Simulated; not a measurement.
# DyAg2In, r2SCAN +U: a self-consistent calculation at fixed positions

Program: an electronic-structure code (development build), plane waves with its own PAW datasets. The cell is a slab in vacuum. It was generated, and needn't be a real material.

## Input

Lengths are in Å, energies in eV and positions fractional. Keys for the starting density, mixing and convergence are left out.

```yaml
crystal:
  lattice:
    - [7.085392, 0.0, 0.0]
    - [-0.097856, -4.902696, 0.0]
    - [0.0, 0.0, 13.735292]
  atoms:
    - { symbol: Dy, position: [0.247459, 0.250765, 0.086791], spin: 5.0 }
    - { symbol: Ag, position: [0.495386, 0.745622, 0.092505] }
    - { symbol: Ag, position: [0.0033, 0.748018, 0.086625] }
    - { symbol: In, position: [0.731453, 0.26206, 0.089618] }
kpoints:
  mp_grid: { grid: [3, 4, 1], shift: [0.5, 0.5, 0.0] }
magnetization:
  spin_polarized: true
scf:
  occupations: { method: fermi_dirac }
hamiltonian:
  pseudopotentials: { kind: paw }
  xc: r2scan
  hubbard: { projectors: atomic, sites: [{ species: Dy, l: f, u_eff: 2.6 }] }
basis:
  ecutwfc: 500
```

## Result

- Free energy: -31435.1669 eV per cell, -7858.7917 eV per atom (its zero depends on the PAW datasets)
- Energy extrapolated to zero smearing: -31435.0950 eV per cell
- Valence electrons: 71
- k-points at the start of the run: 6
- Spin: collinear
- Total spin moment of the cell: about 5.0 μB

Electrons near each atom are the smooth valence density's integral over a sphere (radii in Å: Dy 1.40, Ag 1.40, In 1.40). The spheres may overlap, only waves up to 11 Å⁻¹ are summed, and the values aren't ionic charges. The spin moments are the program's own, from other spheres that don't overlap.

| Atom | Electrons | Spin moment, μB |
|---|---|---|
| Dy 1 | 17.75 | 4.40 |
| Ag 2 | 18.02 | 0.01 |
| Ag 3 | 18.01 | 0.01 |
| In 4 | 11.33 | 0.05 |

Eigenvalues of the Hubbard occupation matrices (spin up; spin down):

- Dy 1 4f: 1.00 1.00 1.00 1.00 1.00 1.00 1.00; 0.00 0.00 0.00 0.00 0.67 1.00 1.00

Long-wave Fourier components of the smooth valence density, as its integral over the cell times exp(-iG·r), in electrons:

| h k l | d, Å | Re | Im |
|---|---|---|---|
| 0 0 1 | 13.735 | 58.7 | -36.6 |
| 1 0 0 | 7.084 | -1.06 | -7.16 |
| 0 0 2 | 6.868 | 28.2 | -57.8 |
| 1 0 1 | 6.296 | -4.06 | -5.08 |
| 1 0 -1 | 6.296 | 3.02 | -7.26 |
| 1 0 2 | 4.931 | -5.31 | -2.13 |
| 1 0 -2 | 4.931 | 6.70 | -4.85 |
| 0 1 0 | 4.903 | -1.50 | 6.13 |
| 0 1 1 | 4.617 | 2.18 | 5.72 |
| 0 1 -1 | 4.617 | -4.66 | 4.15 |
| 0 0 3 | 4.578 | -5.92 | -57.3 |
| 1 -1 0 | 4.070 | 5.04 | -1.47 |
| 1 1 0 | 3.994 | -4.39 | 0.25 |
| 0 1 2 | 3.990 | 4.72 | 3.22 |

This state isn't known to be the ground state. An open f shell has many self-consistent states, and a run often ends in a higher one.
